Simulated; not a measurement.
# I2Sb2Se4Zn2, a composed functional: a self-consistent calculation at fixed positions

Program: an electronic-structure code (development build), plane waves with its own PAW datasets. The cell is a slab in vacuum. It was generated, and needn't be a real material.

## Input

Lengths are in Å, energies in eV and positions fractional. Keys for the starting density, mixing and convergence are left out.

```yaml
crystal:
  lattice:
    - [9.343796, 0.0, 0.0]
    - [-2.962774, -10.891705, 0.0]
    - [0.0, 0.0, 13.815031]
  atoms:
    - { symbol: I, position: [0.42734, 0.876512, 0.118049] }
    - { symbol: I, position: [0.865009, 0.040701, 0.140985] }
    - { symbol: Sb, position: [0.618343, 0.259657, 0.169013] }
    - { symbol: Sb, position: [0.710548, 0.655383, 0.064499] }
    - { symbol: Se, position: [0.98986, 0.704587, 0.110392] }
    - { symbol: Se, position: [0.308799, 0.215278, 0.122396] }
    - { symbol: Se, position: [0.346406, 0.532476, 0.060528] }
    - { symbol: Se, position: [0.016537, 0.384056, 0.208148] }
    - { symbol: Zn, position: [0.023652, 0.498526, 0.016998] }
    - { symbol: Zn, position: [0.163537, 0.965544, 0.133138] }
kpoints:
  mp_grid: { grid: [2, 2, 1], shift: [0.0, 0.0, 0.0] }
magnetization:
  spin_polarized: false
scf:
  occupations: { method: fermi_dirac }
  lower_state_search: "off"
hamiltonian:
  pseudopotentials: { kind: paw }
  xc: { exchange: rpbe, correlation: lda }
basis:
  ecutwfc: 420
```

## Result

- Free energy: -57036.0923 eV per cell, -5703.6092 eV per atom (its zero depends on the PAW datasets)
- Energy extrapolated to zero smearing: -57035.8194 eV per cell
- Valence electrons: 152
- k-points at the start of the run: 4
- Spin: not polarised

Electrons near each atom are the smooth valence density's integral over a sphere (radii in Å: I 1.40, Sb 1.40, Se 1.40, Zn 1.40). The spheres may overlap, only waves up to 11 Å⁻¹ are summed, and the values aren't ionic charges.

| Atom | Electrons |
|---|---|
| I 1 | 15.01 |
| I 2 | 15.00 |
| Sb 3 | 12.72 |
| Sb 4 | 12.82 |
| Se 5 | 14.84 |
| Se 6 | 14.67 |
| Se 7 | 14.61 |
| Se 8 | 14.59 |
| Zn 9 | 10.73 |
| Zn 10 | 10.74 |

Long-wave Fourier components of the smooth valence density, as its integral over the cell times exp(-iG·r), in electrons:

| h k l | d, Å | Re | Im |
|---|---|---|---|
| 0 0 1 | 13.815 | 104 | -94.2 |
| 0 1 0 | 10.892 | -9.39 | -0.21 |
| 1 0 0 | 9.016 | 15.8 | -11.2 |
| 0 1 1 | 8.553 | -21.8 | 5.96 |
| 0 1 -1 | 8.553 | 0.03 | 17.4 |
| 1 -1 0 | 8.062 | -6.07 | -2.81 |
| 1 0 1 | 7.550 | 1.64 | -21.6 |
| 1 0 -1 | 7.550 | 11.5 | 0.65 |
| 1 -1 1 | 6.963 | -1.83 | 2.84 |
| 1 -1 -1 | 6.963 | 5.33 | -10.1 |
| 0 0 2 | 6.907 | 11.1 | -111 |
| 1 1 0 | 6.193 | -15.7 | 4.72 |
| 0 1 2 | 5.833 | -16.8 | 16.8 |
| 0 1 -2 | 5.833 | -21.6 | 37.9 |

This state isn't known to be the ground state.
